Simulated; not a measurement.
# Sb12Co4, PBE: a self-consistent calculation at fixed positions

Program: an electronic-structure code (development build), plane waves with its own PAW datasets. The cell is a crystal's, with a point defect. It was generated, and needn't be a real material.

## Input

Lengths are in Å, energies in eV and positions fractional. Keys for the starting density, mixing and convergence are left out.

```yaml
crystal:
  lattice:
    - [-4.522128, 4.701949, 4.522149]
    - [4.742551, -4.599108, 4.639732]
    - [4.38415, 4.46113, -4.419309]
  atoms:
    - { symbol: Sb, position: [0.475671, 0.148345, 0.331253] }
    - { symbol: Sb, position: [0.833638, 0.152943, 0.671278] }
    - { symbol: Sb, position: [0.525877, 0.846712, 0.673562] }
    - { symbol: Sb, position: [0.179859, 0.85073, 0.332842] }
    - { symbol: Co, position: [0.341347, 0.485818, 0.171445] }
    - { symbol: Sb, position: [0.666533, 0.830369, 0.151819] }
    - { symbol: Sb, position: [0.663688, 0.513466, 0.833232] }
    - { symbol: Sb, position: [0.329172, 0.182799, 0.84506] }
    - { symbol: Sb, position: [0.166117, 0.330254, 0.500997] }
    - { symbol: Sb, position: [0.150082, 0.663649, 0.824993] }
    - { symbol: Sb, position: [0.830256, 0.675079, 0.514885] }
    - { symbol: Sb, position: [0.844128, 0.342556, 0.17984] }
    - { symbol: Co, position: [0.497006, 0.500216, 0.507757] }
    - { symbol: Sb, position: [0.997715, 0.988475, 0.490713] }
    - { symbol: Co, position: [0.498013, 0.997375, 0.002975] }
    - { symbol: Co, position: [0.982042, 0.504039, 0.998957] }
kpoints:
  mp_grid: { grid: [3, 3, 3], shift: [0.0, 0.0, 0.5] }
magnetization:
  spin_polarized: false
scf:
  occupations: { method: fermi_dirac }
  lower_state_search: "off"
hamiltonian:
  pseudopotentials: { kind: paw }
  xc: pbe
basis:
  ecutwfc: 420
```

## Result

- Free energy: -98310.3773 eV per cell, -6144.3986 eV per atom (its zero depends on the PAW datasets)
- Energy extrapolated to zero smearing: -98310.1745 eV per cell
- Valence electrons: 248
- k-points at the start of the run: 14
- Spin: not polarised

Electrons near each atom are the smooth valence density's integral over a sphere (radii in Å: Sb 1.40, Co 1.39). The spheres may overlap, only waves up to 11 Å⁻¹ are summed, and the values aren't ionic charges.

| Atom | Electrons |
|---|---|
| Sb 1 | 13.14 |
| Sb 2 | 13.25 |
| Sb 3 | 13.10 |
| Sb 4 | 13.34 |
| Co 5 | 16.07 |
| Sb 6 | 13.25 |
| Sb 7 | 13.18 |
| Sb 8 | 13.17 |
| Sb 9 | 13.24 |
| Sb 10 | 13.09 |
| Sb 11 | 13.27 |
| Sb 12 | 13.08 |
| Co 13 | 17.05 |
| Sb 14 | 13.89 |
| Co 15 | 16.89 |
| Co 16 | 16.88 |

Long-wave Fourier components of the smooth valence density, as its integral over the cell times exp(-iG·r), in electrons:

| h k l | d, Å | Re | Im |
|---|---|---|---|
| 0 1 0 | 6.622 | -15.7 | 1.37 |
| 1 -1 0 | 6.563 | -6.21 | 0.12 |
| 1 0 0 | 6.551 | -16.9 | -0.74 |
| 0 1 -1 | 6.399 | -9.06 | 0.24 |
| 0 0 1 | 6.363 | -7.81 | -1.18 |
| 1 0 -1 | 6.307 | -3.60 | -1.14 |
| 1 -1 1 | 4.579 | -53.8 | -0.10 |
| 1 1 -1 | 4.576 | -51.8 | 1.38 |
| 1 -1 -1 | 4.558 | -52.9 | -1.42 |
| 1 -2 0 | 3.814 | -21.2 | 0.45 |
| 1 1 0 | 3.807 | -20.2 | 1.79 |
| 0 2 -1 | 3.786 | -12.7 | 5.45 |
| 1 -2 1 | 3.776 | -15.3 | 6.17 |
| 2 -1 0 | 3.774 | -21.7 | -7.86 |

This state isn't known to be the ground state.
